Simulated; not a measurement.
# Ce2Hg2, PBE +U: a self-consistent calculation at fixed positions

Program: an electronic-structure code (development build), plane waves with its own PAW datasets. The cell is a known structure type with other elements put in, at an estimated volume. It was generated, and needn't be a real material.

## Input

Lengths are in Å, energies in eV and positions fractional. Keys for the starting density, mixing and convergence are left out.

```yaml
crystal:
  lattice:
    - [3.80530204, 0.0, 3.80530204]
    - [0.0, 3.80530204, 0.0]
    - [3.80530204, 0.0, -3.80530204]
  atoms:
    - { symbol: Ce, position: [0.0, 0.0, 0.0], spin: 1.0 }
    - { symbol: Ce, position: [0.5, 0.0, 0.5], spin: 1.0 }
    - { symbol: Hg, position: [0.0, 0.5, 0.5], spin: 0.0 }
    - { symbol: Hg, position: [0.5, 0.5, 0.0], spin: 0.0 }
kpoints:
  mp_grid: { grid: [4, 5, 4], shift: [0.5, 0.5, 0.5] }
magnetization:
  spin_polarized: true
scf:
  occupations: { method: cold, width: 0.1154 }
hamiltonian:
  pseudopotentials: { kind: paw }
  xc: pbe
  hubbard: { projectors: atomic, sites: [{ species: Ce, l: f, u_eff: 4.5 }] }
basis:
  ecutwfc: 420
```

## Result

- Free energy: -40778.3556 eV per cell, -10194.5889 eV per atom (its zero depends on the PAW datasets)
- Energy extrapolated to zero smearing: -40778.3572 eV per cell
- Valence electrons: 64
- k-points at the start of the run: 40 (the crystal's symmetry wasn't imposed)
- Spin: collinear
- Total spin moment of the cell: about 3.0 μB

Electrons near each atom are the smooth valence density's integral over a sphere (radii in Å: Ce 1.40, Hg 1.40). The spheres may overlap, only waves up to 11 Å⁻¹ are summed, and the values aren't ionic charges. The spin moments are the program's own, from other spheres that don't overlap.

| Atom | Electrons | Spin moment, μB |
|---|---|---|
| Ce 1 | 9.31 | 1.23 |
| Ce 2 | 9.31 | 1.23 |
| Hg 3 | 18.68 | 0.03 |
| Hg 4 | 18.68 | 0.03 |

Long-wave Fourier components of the smooth valence density, as its integral over the cell times exp(-iG·r), in electrons:

| h k l | d, Å | Re | Im |
|---|---|---|---|
| 1 0 1 | 3.805 | -16.8 | 0.00 |
| 0 1 0 | 3.805 | -16.8 | 0.00 |
| 1 0 -1 | 3.805 | -16.8 | 0.00 |
| 0 0 2 | 2.691 | 30.0 | 0.00 |
| 1 1 1 | 2.691 | 29.9 | 0.00 |
| 1 1 -1 | 2.691 | 29.9 | 0.00 |
| 1 -1 1 | 2.691 | 29.9 | 0.00 |
| 1 -1 -1 | 2.691 | 29.9 | 0.00 |
| 2 0 0 | 2.691 | 30.0 | 0.00 |
| 0 1 2 | 2.197 | -13.2 | 0.00 |
| 0 1 -2 | 2.197 | -13.2 | 0.00 |
| 2 1 0 | 2.197 | -13.2 | 0.00 |
| 2 -1 0 | 2.197 | -13.2 | 0.00 |
| 1 1 2 | 2.034 | -0.04 | 0.00 |

This state isn't known to be the ground state. An open f shell has many self-consistent states, and a run often ends in a higher one.
